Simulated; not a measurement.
# Ir3K2, a composed functional: a self-consistent calculation at fixed positions

Program: an electronic-structure code (development build), plane waves with its own PAW datasets. The cell is a known structure type with other elements put in, at an estimated volume. It was generated, and needn't be a real material.

## Input

Lengths are in Å, energies in eV and positions fractional. Keys for the starting density, mixing and convergence are left out.

```yaml
crystal:
  lattice:
    - [0.0, 5.389069, 0.0]
    - [4.737568, 0.0, 0.0]
    - [2.368784, 2.694534, -4.860988]
  atoms:
    - { symbol: Ir, position: [0.0, 0.0, 0.0] }
    - { symbol: Ir, position: [0.2536, 0.5, 0.0] }
    - { symbol: Ir, position: [0.7464, 0.5, 0.0] }
    - { symbol: K, position: [0.697, 0.197, 0.606] }
    - { symbol: K, position: [0.303, 0.803, 0.394] }
kpoints:
  mp_grid: { grid: [2, 3, 2], shift: [0, 0, 0] }
magnetization:
  spin_polarized: false
scf:
  occupations: { method: fermi_dirac }
hamiltonian:
  pseudopotentials: { kind: paw }
  xc:
    exchange: pbe
    correlation: pbe
    exx: { coeff: 0.351, omega: 0.127 }
basis:
  ecutwfc: 420
```

## Result

The hybrid ran on the mesh above. Its free energy and density were then corrected to a 4×4×4 mesh, by adding the change that a PBE run showed between the two meshes.

- Free energy: -38886.3918 eV per cell, -7777.2784 eV per atom (its zero depends on the PAW datasets)
- Valence electrons: 69
- k-points at the start of the run: 6
- Spin: not polarised

Electrons near each atom are the smooth valence density's integral over a sphere (radii in Å: Ir 1.40, K 1.40). The spheres may overlap, only waves up to 11 Å⁻¹ are summed, and the values aren't ionic charges.

| Atom | Electrons |
|---|---|
| Ir 1 | 15.71 |
| Ir 2 | 15.82 |
| Ir 3 | 15.82 |
| K 4 | 7.90 |
| K 5 | 7.90 |

Long-wave Fourier components of the smooth valence density, as its integral over the cell times exp(-iG·r), in electrons:

| h k l | d, Å | Re | Im |
|---|---|---|---|
| 0 0 1 | 4.861 | 30.3 | 0.00 |
| 1 0 0 | 4.713 | 8.50 | 0.00 |
| 1 0 1 | 4.713 | 8.50 | 0.00 |
| 0 1 0 | 4.259 | -8.64 | 0.00 |
| 0 1 1 | 4.259 | -8.64 | 0.00 |
| 1 1 1 | 3.558 | 0.48 | 0.00 |
| 1 -1 0 | 3.558 | 0.48 | 0.00 |
| 1 1 0 | 2.871 | 17.5 | 0.00 |
| 1 1 2 | 2.871 | 17.5 | 0.00 |
| 1 -1 1 | 2.871 | 17.5 | 0.00 |
| 1 -1 -1 | 2.871 | 17.5 | 0.00 |
| 1 0 -1 | 2.777 | 16.6 | 0.00 |
| 1 0 2 | 2.777 | 16.6 | 0.00 |
| 2 0 1 | 2.695 | -0.08 | 0.00 |

This state isn't known to be the ground state.
